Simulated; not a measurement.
# Si2Au2Yb2, BLYP +U with spin-orbit coupling: a self-consistent calculation at fixed positions

Program: an electronic-structure code (development build), plane waves with its own PAW datasets. The cell matches entry 8103429 of the Crystallography Open Database, at 1.010 times its volume per atom.

## Input

Lengths are in Å, energies in eV and positions fractional. Keys for the starting density, mixing and convergence are left out.

```yaml
crystal:
  lattice:
    - [-2.205791, 3.523146, 3.798556]
    - [4.411583, 0.0, 0.0]
    - [2.205791, 3.523146, -3.798556]
  atoms:
    - { symbol: Si, position: [0.656, 0.341, 0.974] }
    - { symbol: Si, position: [0.026, 0.341, 0.344] }
    - { symbol: Au, position: [0.2275, 0.0057, 0.2161] }
    - { symbol: Au, position: [0.7839, 0.0057, 0.7725] }
    - { symbol: Yb, position: [0.6371, 0.6371, 0.3629], spin: 1, spin_axis: [0.39173, 0.62568, -0.67459] }
    - { symbol: Yb, position: [0.2077, 0.7077, 0.7923], spin: 1, spin_axis: [0.39173, 0.62568, -0.67459] }
kpoints:
  mp_grid: { grid: [4, 5, 4], shift: [0.5, 0.0, 0.5] }
magnetization:
  noncollinear: true
  spin_orbit: true
scf:
  occupations: { method: cold, width: 0.096 }
hamiltonian:
  pseudopotentials: { kind: paw_fr }
  xc: blyp
  hubbard:
    projectors: all-electron-ortho-atomic
    sites: [{ species: Yb, l: f, u_eff: 3.25 }]
basis:
  ecutwfc: 420
```

## Result

- Free energy: -55378.9071 eV per cell, -9229.8179 eV per atom (its zero depends on the PAW datasets)
- Energy extrapolated to zero smearing: -55378.9075 eV per cell
- Valence electrons: 94
- k-points at the start of the run: 80
- Spin: spinor wavefunctions, with every site's spin moment under 0.01 μB

Electrons near each atom are the smooth valence density's integral over a sphere (radii in Å: Si 1.40, Au 1.40, Yb 1.40). The spheres may overlap, only waves up to 11 Å⁻¹ are summed, and the values aren't ionic charges.

| Atom | Electrons |
|---|---|
| Si 1 | 3.46 |
| Si 2 | 3.46 |
| Au 3 | 18.05 |
| Au 4 | 18.05 |
| Yb 5 | 22.19 |
| Yb 6 | 22.16 |

Eigenvalues of the Hubbard occupation matrices (spin and orbital together):

- Yb 5 4f: 0.97 0.97 0.98 0.98 0.98 0.98 0.98 0.98 0.99 0.99 1.00 1.00 1.00 1.00
- Yb 6 4f: 0.97 0.97 0.98 0.98 0.98 0.98 0.99 0.99 1.00 1.00 1.00 1.00 1.00 1.00

Long-wave Fourier components of the smooth valence density, as its integral over the cell times exp(-iG·r), in electrons:

| h k l | d, Å | Re | Im |
|---|---|---|---|
| 1 0 0 | 5.166 | -1.26 | -2.64 |
| 0 0 1 | 5.166 | -1.26 | 2.64 |
| 0 1 0 | 3.815 | 8.89 | 28.0 |
| 1 -1 -1 | 3.815 | 8.89 | 28.0 |
| 1 0 -1 | 3.799 | 7.42 | -26.5 |
| 0 1 1 | 3.739 | 3.37 | 0.00 |
| 1 -1 0 | 3.739 | 3.37 | 0.00 |
| 1 0 1 | 3.523 | 8.78 | 0.00 |
| 0 1 -1 | 2.665 | 14.8 | -8.18 |
| 1 1 0 | 2.665 | 14.8 | -8.18 |
| 1 -1 -2 | 2.665 | 14.8 | -8.18 |
| 2 -1 -1 | 2.665 | 14.8 | -8.18 |
| 1 1 1 | 2.588 | -32.0 | 27.3 |
| 1 -1 1 | 2.588 | -32.0 | -27.3 |

This state isn't known to be the ground state.
